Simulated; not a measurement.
# Rb2GaTaO6, a composed functional: a self-consistent calculation at fixed positions

Program: an electronic-structure code (development build), plane waves with its own PAW datasets. The cell is a known structure type with other elements put in, then strained and with its atoms displaced. It was generated, and needn't be a real material.

## Input

Lengths are in Å, energies in eV and positions fractional. Keys for the starting density, mixing and convergence are left out.

```yaml
crystal:
  lattice:
    - [-0.020334, 5.927, -0.021405]
    - [5.990232, -0.020334, -0.03674]
    - [3.010961, 2.968488, -4.289207]
  atoms:
    - { symbol: Rb, position: [0.749051, 0.246523, 0.506715] }
    - { symbol: Rb, position: [0.243296, 0.757758, 0.50688] }
    - { symbol: Ga, position: [0.985481, 0.993658, 0.018274] }
    - { symbol: Ta, position: [0.494837, 0.500349, 0.985901] }
    - { symbol: O, position: [0.254787, 0.258768, 0.499746] }
    - { symbol: O, position: [0.748612, 0.747668, 0.502012] }
    - { symbol: O, position: [0.22585, 0.276061, 0.999511] }
    - { symbol: O, position: [0.258992, 0.771911, 0.993233] }
    - { symbol: O, position: [0.77344, 0.724834, 0.99108] }
    - { symbol: O, position: [0.733096, 0.230563, 0.998915] }
kpoints:
  mp_grid: { grid: [4, 4, 4], shift: [0.0, 0.0, 0.0] }
magnetization:
  spin_polarized: false
scf:
  occupations: { method: fermi_dirac }
  lower_state_search: "off"
hamiltonian:
  pseudopotentials: { kind: paw }
  xc: { exchange: { pbe: 0.26, rpw86: 0.74 }, correlation: pbe }
basis:
  ecutwfc: 420
```

## Result

- Free energy: -23812.5062 eV per cell, -2381.2506 eV per atom (its zero depends on the PAW datasets)
- Energy extrapolated to zero smearing: -23812.3516 eV per cell
- Valence electrons: 80
- k-points at the start of the run: 36
- Spin: not polarised

Electrons near each atom are the smooth valence density's integral over a sphere (radii in Å: Rb 1.40, Ga 1.40, Ta 1.40, O 0.95). The spheres may overlap, only waves up to 11 Å⁻¹ are summed, and the values aren't ionic charges.

| Atom | Electrons |
|---|---|
| Rb 1 | 7.53 |
| Rb 2 | 7.53 |
| Ga 3 | 12.03 |
| Ta 4 | 11.10 |
| O 5 | 5.49 |
| O 6 | 5.60 |
| O 7 | 5.60 |
| O 8 | 5.54 |
| O 9 | 5.53 |
| O 10 | 5.55 |

Long-wave Fourier components of the smooth valence density, as its integral over the cell times exp(-iG·r), in electrons:

| h k l | d, Å | Re | Im |
|---|---|---|---|
| 0 1 1 | 4.928 | 0.43 | -1.67 |
| 1 0 1 | 4.882 | 2.05 | -1.40 |
| 0 1 0 | 4.872 | 1.15 | 0.45 |
| 1 0 0 | 4.849 | 2.15 | 0.68 |
| 0 0 1 | 4.260 | 17.5 | 0.72 |
| 1 -1 0 | 4.228 | 17.1 | 0.20 |
| 1 1 1 | 4.199 | 17.3 | 1.31 |
| 1 1 2 | 3.011 | 14.4 | 0.27 |
| 1 -1 -1 | 3.006 | 14.0 | 1.39 |
| 1 -1 1 | 2.995 | 14.2 | -0.06 |
| 0 2 1 | 2.995 | 15.3 | -1.03 |
| 1 1 0 | 2.970 | 14.2 | 1.87 |
| 2 0 1 | 2.963 | 14.8 | 0.43 |
| 0 1 2 | 2.578 | 2.04 | -2.54 |

This state isn't known to be the ground state.
